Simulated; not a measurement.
# Cd2I4, a composed functional: a self-consistent calculation at fixed positions

Program: an electronic-structure code (development build), plane waves with its own PAW datasets. The cell is strained, with displaced atoms. It was generated, and needn't be a real material.

## Input

Lengths are in Å, energies in eV and positions fractional. Keys for the starting density, mixing and convergence are left out.

```yaml
crystal:
  lattice:
    - [4.321639, 0.002063, 0.044408]
    - [-2.159032, 3.679009, -0.029069]
    - [0.143175, -0.025556, 13.847023]
  atoms:
    - { symbol: Cd, position: [0.360871, 0.671557, 0.003295] }
    - { symbol: Cd, position: [0.671338, 0.339477, 0.49323] }
    - { symbol: I, position: [0.275836, 0.666097, 0.377002] }
    - { symbol: I, position: [0.713561, 0.33171, 0.87377] }
    - { symbol: I, position: [0.079244, 0.020936, 0.635655] }
    - { symbol: I, position: [0.091349, 0.008119, 0.129116] }
kpoints:
  mp_grid: { grid: [3, 3, 1], shift: [0, 0, 0] }
magnetization:
  spin_polarized: false
scf:
  occupations: { method: fermi_dirac }
hamiltonian:
  pseudopotentials: { kind: paw }
  xc: { exchange: pbe, correlation: pbe, exx: { coeff: 0.093 } }
basis:
  ecutwfc: 420
```

## Result

The hybrid ran on the mesh above. Its free energy and density were then corrected to a 5×5×2 mesh, by adding the change that a PBE run showed between the two meshes.

- Free energy: -46571.7814 eV per cell, -7761.9636 eV per atom (its zero depends on the PAW datasets)
- Valence electrons: 108
- k-points at the start of the run: 5
- Spin: not polarised

Electrons near each atom are the smooth valence density's integral over a sphere (radii in Å: Cd 1.40, I 1.40). The spheres may overlap, only waves up to 11 Å⁻¹ are summed, and the values aren't ionic charges.

| Atom | Electrons |
|---|---|
| Cd 1 | 18.54 |
| Cd 2 | 18.56 |
| I 3 | 15.12 |
| I 4 | 15.08 |
| I 5 | 15.07 |
| I 6 | 15.10 |

Long-wave Fourier components of the smooth valence density, as its integral over the cell times exp(-iG·r), in electrons:

| h k l | d, Å | Re | Im |
|---|---|---|---|
| 0 0 1 | 13.845 | 0.28 | -0.50 |
| 0 0 2 | 6.922 | 33.7 | 0.87 |
| 0 0 3 | 4.615 | 0.53 | -4.94 |
| 1 0 0 | 3.728 | -1.06 | -10.7 |
| 1 -1 0 | 3.725 | -9.62 | -9.85 |
| 0 1 0 | 3.680 | -3.40 | -1.71 |
| 1 -1 1 | 3.615 | 11.4 | 16.1 |
| 1 0 1 | 3.614 | -19.2 | -8.44 |
| 1 0 -1 | 3.585 | 13.1 | -9.55 |
| 1 -1 -1 | 3.579 | -7.36 | 13.2 |
| 0 1 -1 | 3.560 | -13.1 | 11.2 |
| 0 1 1 | 3.553 | 16.0 | 12.7 |
| 0 0 4 | 3.461 | -15.9 | 5.66 |
| 1 -1 2 | 3.307 | -21.5 | -34.6 |

This state isn't known to be the ground state.
